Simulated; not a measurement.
# BrNC7H4, PBE: a self-consistent calculation at fixed positions

Program: an electronic-structure code (development build), plane waves with its own PAW datasets. The cell is a known structure type with other elements put in, at an estimated volume, with no exact symmetry. It was generated, and needn't be a real material.

## Input

Lengths are in Å, energies in eV and positions fractional. Keys for the starting density, mixing and convergence are left out.

```yaml
crystal:
  lattice:
    - [4.79759989, 4.24754007, 0.00320121]
    - [4.76827347, -4.2148673, -0.03383795]
    - [0.03582994, -0.01783189, -4.13523241]
  atoms:
    - { symbol: Br, position: [0.265951, 0.276847, 0.991438] }
    - { symbol: "N", position: [0.588592, 0.590598, 0.166176] }
    - { symbol: C, position: [0.085755, 0.075941, 0.780167] }
    - { symbol: C, position: [0.149746, 0.883371, 0.706353] }
    - { symbol: C, position: [0.878901, 0.164512, 0.710629] }
    - { symbol: H, position: [0.310274, 0.82102, 0.786173] }
    - { symbol: H, position: [0.81901, 0.31665, 0.774752] }
    - { symbol: C, position: [0.046044, 0.75014, 0.576147] }
    - { symbol: C, position: [0.748169, 0.041665, 0.541282] }
    - { symbol: H, position: [0.09377, 0.59274, 0.49994] }
    - { symbol: H, position: [0.599934, 0.098018, 0.516327] }
    - { symbol: C, position: [0.827379, 0.816545, 0.455244] }
    - { symbol: C, position: [0.704961, 0.665366, 0.293775] }
kpoints:
  mp_grid: { grid: [3, 3, 4], shift: [0.5, 0.0, 0.0] }
magnetization:
  spin_polarized: false
scf:
  occupations: { method: fermi_dirac }
hamiltonian:
  pseudopotentials: { kind: paw }
  xc: pbe
basis:
  ecutwfc: 420
```

## Result

- Free energy: -4983.4880 eV per cell, -383.3452 eV per atom (its zero depends on the PAW datasets)
- Energy extrapolated to zero smearing: -4983.4880 eV per cell
- Valence electrons: 44
- k-points at the start of the run: 19
- Spin: not polarised

Electrons near each atom are the smooth valence density's integral over a sphere (radii in Å: Br 1.40, N 1.02, C 1.06, H 0.66). The spheres may overlap, only waves up to 11 Å⁻¹ are summed, and the values aren't ionic charges.

| Atom | Electrons |
|---|---|
| Br 1 | 6.07 |
| N 2 | 5.49 |
| C 3 | 4.62 |
| C 4 | 5.17 |
| C 5 | 4.71 |
| H 6 | 0.85 |
| H 7 | 0.94 |
| C 8 | 4.80 |
| C 9 | 4.58 |
| H 10 | 0.90 |
| H 11 | 1.02 |
| C 12 | 4.39 |
| C 13 | 5.20 |

Long-wave Fourier components of the smooth valence density, as its integral over the cell times exp(-iG·r), in electrons:

| h k l | d, Å | Re | Im |
|---|---|---|---|
| 1 0 0 | 6.360 | 7.18 | 3.45 |
| 0 1 0 | 6.316 | 5.75 | 3.31 |
| 1 1 0 | 4.782 | 3.25 | -0.03 |
| 1 -1 0 | 4.231 | 11.6 | -0.81 |
| 0 0 1 | 4.135 | -4.93 | 5.49 |
| 0 1 1 | 3.483 | -0.41 | 2.70 |
| 1 0 1 | 3.469 | 0.43 | 2.36 |
| 1 0 -1 | 3.465 | -11.8 | -17.2 |
| 0 1 -1 | 3.437 | -11.0 | -16.8 |
| 2 0 0 | 3.180 | -5.17 | -5.62 |
| 0 2 0 | 3.158 | -4.46 | -5.59 |
| 1 1 1 | 3.147 | -3.63 | -0.34 |
| 1 1 -1 | 3.110 | -0.19 | -15.5 |
| 2 1 0 | 2.990 | 3.16 | 3.78 |

This state isn't known to be the ground state.
